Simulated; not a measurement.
# LuBi2O4BrF, r2SCAN: a self-consistent calculation at fixed positions

Program: an electronic-structure code (development build), plane waves with its own PAW datasets. The cell is a crystal's, with a point defect. It was generated, and needn't be a real material.

## Input

Lengths are in Å, energies in eV and positions fractional. Keys for the starting density, mixing and convergence are left out.

```yaml
crystal:
  lattice:
    - [3.864355, 0.049568, 0.030594]
    - [0.049568, 4.033024, -0.032893]
    - [0.072647, -0.078104, 9.375206]
  atoms:
    - { symbol: Lu, position: [0.028888, 0.981352, 0.019604] }
    - { symbol: Bi, position: [0.425343, 0.501389, 0.733635] }
    - { symbol: Bi, position: [0.456374, 0.489577, 0.242683] }
    - { symbol: O, position: [0.485383, 0.007817, 0.849605] }
    - { symbol: O, position: [0.042287, 0.419621, 0.851019] }
    - { symbol: O, position: [0.434978, 0.050076, 0.143306] }
    - { symbol: O, position: [0.94005, 0.492649, 0.149137] }
    - { symbol: Br, position: [0.937695, 0.003109, 0.497505] }
    - { symbol: F, position: [0.434737, 0.04985, 0.592074] }
kpoints:
  mp_grid: { grid: [5, 5, 2], shift: [0.5, 0.5, 0.5] }
magnetization:
  spin_polarized: true
scf:
  occupations: { method: fermi_dirac, width: 0.0255 }
hamiltonian:
  pseudopotentials: { kind: paw }
  xc: r2scan
total_charge: -1
basis:
  ecutwfc: 500
```

## Result

- Free energy: -45431.9067 eV per cell, -5047.9896 eV per atom (its zero depends on the PAW datasets)
- Energy extrapolated to zero smearing: -45431.9065 eV per cell
- Valence electrons: 94
- k-points at the start of the run: 25
- Spin: collinear, with every site's spin moment under 0.01 μB

Electrons near each atom are the smooth valence density's integral over a sphere (radii in Å: Lu 1.40, Bi 1.40, O 0.95, Br 1.40, F 0.96). The spheres may overlap, only waves up to 11 Å⁻¹ are summed, and the values aren't ionic charges.

| Atom | Electrons |
|---|---|
| Lu 1 | 23.06 |
| Bi 2 | 13.09 |
| Bi 3 | 13.08 |
| O 4 | 5.71 |
| O 5 | 5.83 |
| O 6 | 5.90 |
| O 7 | 5.83 |
| Br 8 | 6.26 |
| F 9 | 6.84 |

Long-wave Fourier components of the smooth valence density, as its integral over the cell times exp(-iG·r), in electrons:

| h k l | d, Å | Re | Im |
|---|---|---|---|
| 0 0 1 | 9.373 | 24.6 | 0.91 |
| 0 0 2 | 4.687 | -0.22 | -13.9 |
| 0 1 0 | 4.032 | 10.2 | -4.81 |
| 1 0 0 | 3.863 | -0.90 | -13.3 |
| 0 1 -1 | 3.726 | 9.72 | -0.55 |
| 0 1 1 | 3.681 | 12.4 | 2.65 |
| 1 0 1 | 3.592 | 23.5 | -8.72 |
| 1 0 -1 | 3.552 | 15.9 | 1.24 |
| 0 0 3 | 3.124 | -1.76 | -1.34 |
| 0 1 -2 | 3.082 | 38.4 | 8.56 |
| 0 1 2 | 3.031 | 37.1 | -3.15 |
| 1 0 2 | 3.005 | 29.1 | 5.85 |
| 1 0 -2 | 2.958 | 33.2 | 0.46 |
| 1 1 0 | 2.825 | 10.2 | 1.48 |

This state isn't known to be the ground state.
